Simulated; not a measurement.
# Tl3Lu, PBE0: a self-consistent calculation at fixed positions

Program: an electronic-structure code (development build), plane waves with its own PAW datasets. The cell is a known structure type with other elements put in, at an estimated volume. It was generated, and needn't be a real material.

## Input

Lengths are in Å, energies in eV and positions fractional. Keys for the starting density, mixing and convergence are left out.

```yaml
crystal:
  lattice:
    - [4.916434, 0.0, 0.0]
    - [0.0, 4.916434, 0.0]
    - [0.0, 0.0, 4.916434]
  atoms:
    - { symbol: Tl, position: [0.0, 0.5, 0.5] }
    - { symbol: Tl, position: [0.5, 0.0, 0.5] }
    - { symbol: Tl, position: [0.5, 0.5, 0.0] }
    - { symbol: Lu, position: [0.0, 0.0, 0.0] }
kpoints:
  mp_grid: { grid: [2, 2, 2], shift: [0, 0, 0] }
magnetization:
  spin_polarized: false
scf:
  occupations: { method: fermi_dirac }
hamiltonian:
  pseudopotentials: { kind: paw }
  xc: pbe0
basis:
  ecutwfc: 420
```

## Result

The hybrid ran on the mesh above. Its free energy and density were then corrected to a 4×4×4 mesh, by adding the change that a PBE run showed between the two meshes.

- Free energy: -49064.1092 eV per cell, -12266.0273 eV per atom (its zero depends on the PAW datasets)
- Valence electrons: 64
- k-points at the start of the run: 4
- Spin: not polarised

Electrons near each atom are the smooth valence density's integral over a sphere (radii in Å: Tl 1.40, Lu 1.40). The spheres may overlap, only waves up to 11 Å⁻¹ are summed, and the values aren't ionic charges.

| Atom | Electrons |
|---|---|
| Tl 1 | 11.23 |
| Tl 2 | 11.23 |
| Tl 3 | 11.23 |
| Lu 4 | 22.61 |

Long-wave Fourier components of the smooth valence density, as its integral over the cell times exp(-iG·r), in electrons:

| h k l | d, Å | Re | Im |
|---|---|---|---|
| 0 0 1 | 4.916 | 11.1 | 0.00 |
| 0 1 0 | 4.916 | 11.1 | 0.00 |
| 1 0 0 | 4.916 | 11.1 | 0.00 |
| 0 1 1 | 3.476 | 10.4 | 0.00 |
| 0 1 -1 | 3.476 | 10.4 | 0.00 |
| 1 0 1 | 3.476 | 10.4 | 0.00 |
| 1 0 -1 | 3.476 | 10.4 | 0.00 |
| 1 1 0 | 3.476 | 10.4 | 0.00 |
| 1 -1 0 | 3.476 | 10.4 | 0.00 |
| 1 1 1 | 2.838 | 35.9 | 0.00 |
| 1 1 -1 | 2.838 | 35.9 | 0.00 |
| 1 -1 1 | 2.838 | 35.9 | 0.00 |
| 1 -1 -1 | 2.838 | 35.9 | 0.00 |
| 0 0 2 | 2.458 | 31.1 | 0.00 |

This state isn't known to be the ground state.
